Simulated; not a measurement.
# H3Zn2Ho2, r2SCAN: a self-consistent calculation at fixed positions

Program: an electronic-structure code (development build), plane waves with its own PAW datasets. The cell is a known structure type with other elements put in, at an estimated volume. It was generated, and needn't be a real material.

## Input

Lengths are in Å, energies in eV and positions fractional. Keys for the starting density, mixing and convergence are left out.

```yaml
crystal:
  lattice:
    - [0.0, 3.269997, 0.0]
    - [5.720007, -1.634998, 0.0]
    - [2.052762, 0.0, -5.183885]
  atoms:
    - { symbol: H, position: [0.7501, 0.5002, 0.7278] }
    - { symbol: H, position: [0.2499, 0.4998, 0.2722] }
    - { symbol: H, position: [0.0, 0.0, 0.0] }
    - { symbol: Zn, position: [0.1511, 0.3022, 0.6689] }
    - { symbol: Zn, position: [0.8489, 0.6978, 0.3311] }
    - { symbol: Ho, position: [0.3902, 0.7804, 0.8301] }
    - { symbol: Ho, position: [0.6098, 0.2196, 0.1699] }
kpoints:
  mp_grid: { grid: [6, 4, 4], shift: [0.0, 0.5, 0.0] }
magnetization:
  spin_polarized: false
scf:
  occupations: { method: methfessel_paxton, width: 0.0434 }
  lower_state_search: standard
hamiltonian:
  pseudopotentials: { kind: paw }
  xc: r2scan
basis:
  ecutwfc: 500
```

## Result

- Free energy: -29355.4576 eV per cell, -4193.6368 eV per atom (its zero depends on the PAW datasets)
- Energy extrapolated to zero smearing: -29355.4573 eV per cell
- Valence electrons: 69
- k-points at the start of the run: 48
- Spin: not polarised

Electrons near each atom are the smooth valence density's integral over a sphere (radii in Å: H 0.66, Zn 1.40, Ho 1.40). The spheres may overlap, only waves up to 11 Å⁻¹ are summed, and the values aren't ionic charges.

| Atom | Electrons |
|---|---|
| H 1 | 0.62 |
| H 2 | 0.62 |
| H 3 | 0.64 |
| Zn 4 | 11.25 |
| Zn 5 | 11.25 |
| Ho 6 | 18.98 |
| Ho 7 | 18.98 |

Long-wave Fourier components of the smooth valence density, as its integral over the cell times exp(-iG·r), in electrons:

| h k l | d, Å | Re | Im |
|---|---|---|---|
| 0 1 0 | 5.318 | -0.94 | 0.00 |
| 0 0 1 | 5.184 | 7.43 | 0.00 |
| 0 1 1 | 4.670 | -5.20 | 0.00 |
| 0 1 -1 | 3.174 | 15.7 | 0.00 |
| 1 0 0 | 3.126 | -10.6 | 0.00 |
| 1 -1 0 | 3.126 | -10.6 | 0.00 |
| 0 2 1 | 2.826 | -21.9 | 0.00 |
| 1 0 1 | 2.815 | 11.2 | 0.00 |
| 1 -1 -1 | 2.815 | 11.2 | 0.00 |
| 0 1 2 | 2.765 | -32.2 | 0.00 |
| 0 2 0 | 2.659 | -33.7 | 0.00 |
| 0 0 2 | 2.592 | -21.6 | 0.00 |
| 1 -1 1 | 2.557 | -35.8 | 0.00 |
| 1 0 -1 | 2.557 | -35.8 | 0.00 |

This state isn't known to be the ground state.
